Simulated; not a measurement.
# O6Cr2, r2SCAN: a self-consistent calculation at fixed positions

Program: an electronic-structure code (development build), plane waves with its own PAW datasets. The cell is strained, with displaced atoms. It was generated, and needn't be a real material.

## Input

Lengths are in Å, energies in eV and positions fractional. Keys for the starting density, mixing and convergence are left out.

```yaml
crystal:
  lattice:
    - [2.30364342, 4.33332973, -0.0177375]
    - [2.36834722, -4.36954178, 0.0281401]
    - [-0.01247487, 0.03079059, -5.70439424]
  atoms:
    - { symbol: O, position: [0.13637381, 0.45801584, 0.73707317] }
    - { symbol: O, position: [0.44066801, 0.12423336, 0.24623363] }
    - { symbol: Cr, position: [0.88336229, 0.07830504, 0.74382072] }
    - { symbol: Cr, position: [0.09971046, 0.91451303, 0.25806797] }
    - { symbol: O, position: [0.87689911, 0.86583575, 0.99627249] }
    - { symbol: O, position: [0.87649463, 0.86342299, 0.4983586] }
    - { symbol: O, position: [0.65755749, 0.2194417, 0.75378715] }
    - { symbol: O, position: [0.20010939, 0.64712172, 0.23827642] }
kpoints:
  mp_grid: { grid: [5, 4, 3], shift: [0.5, 0.5, 0.0] }
magnetization:
  spin_polarized: false
scf:
  occupations: { method: methfessel_paxton, width: 0.1862 }
  lower_state_search: "off"
hamiltonian:
  pseudopotentials: { kind: paw }
  xc: r2scan
basis:
  ecutwfc: 500
```

## Result

- Free energy: -10169.2211 eV per cell, -1271.1526 eV per atom (its zero depends on the PAW datasets)
- Energy extrapolated to zero smearing: -10169.2212 eV per cell
- Valence electrons: 64
- k-points at the start of the run: 30
- Spin: not polarised

Electrons near each atom are the smooth valence density's integral over a sphere (radii in Å: O 0.95, Cr 1.40). The spheres may overlap, only waves up to 11 Å⁻¹ are summed, and the values aren't ionic charges.

| Atom | Electrons |
|---|---|
| O 1 | 5.66 |
| O 2 | 6.07 |
| Cr 3 | 16.32 |
| Cr 4 | 17.34 |
| O 5 | 5.72 |
| O 6 | 5.83 |
| O 7 | 5.65 |
| O 8 | 5.60 |

Long-wave Fourier components of the smooth valence density, as the integral over the cell of the density times exp(-iG·r), in electrons:

| h k l | d, Å | Re | Im |
|---|---|---|---|
| 0 0 1 | 5.704 | -0.81 | 0.09 |
| 1 -1 0 | 4.351 | 4.31 | -0.88 |
| 0 1 0 | 4.142 | 22.0 | 2.37 |
| 1 0 0 | 4.090 | 21.3 | 1.74 |
| 1 -1 1 | 3.477 | -24.3 | -0.74 |
| 1 -1 -1 | 3.442 | 22.9 | 0.31 |
| 0 1 -1 | 3.366 | -16.4 | 3.93 |
| 0 1 1 | 3.338 | 15.4 | -3.76 |
| 1 0 1 | 3.326 | -19.7 | 2.79 |
| 1 0 -1 | 3.322 | 17.7 | -2.71 |
| 0 0 2 | 2.852 | -25.9 | -0.81 |
| 1 -2 0 | 2.481 | 8.22 | -15.0 |
| 2 -1 0 | 2.448 | 5.76 | 13.2 |
| 1 -1 2 | 2.397 | 13.8 | 0.62 |

This state isn't known to be the ground state. Spin polarisation was switched off, and a magnetic state may lie much lower.
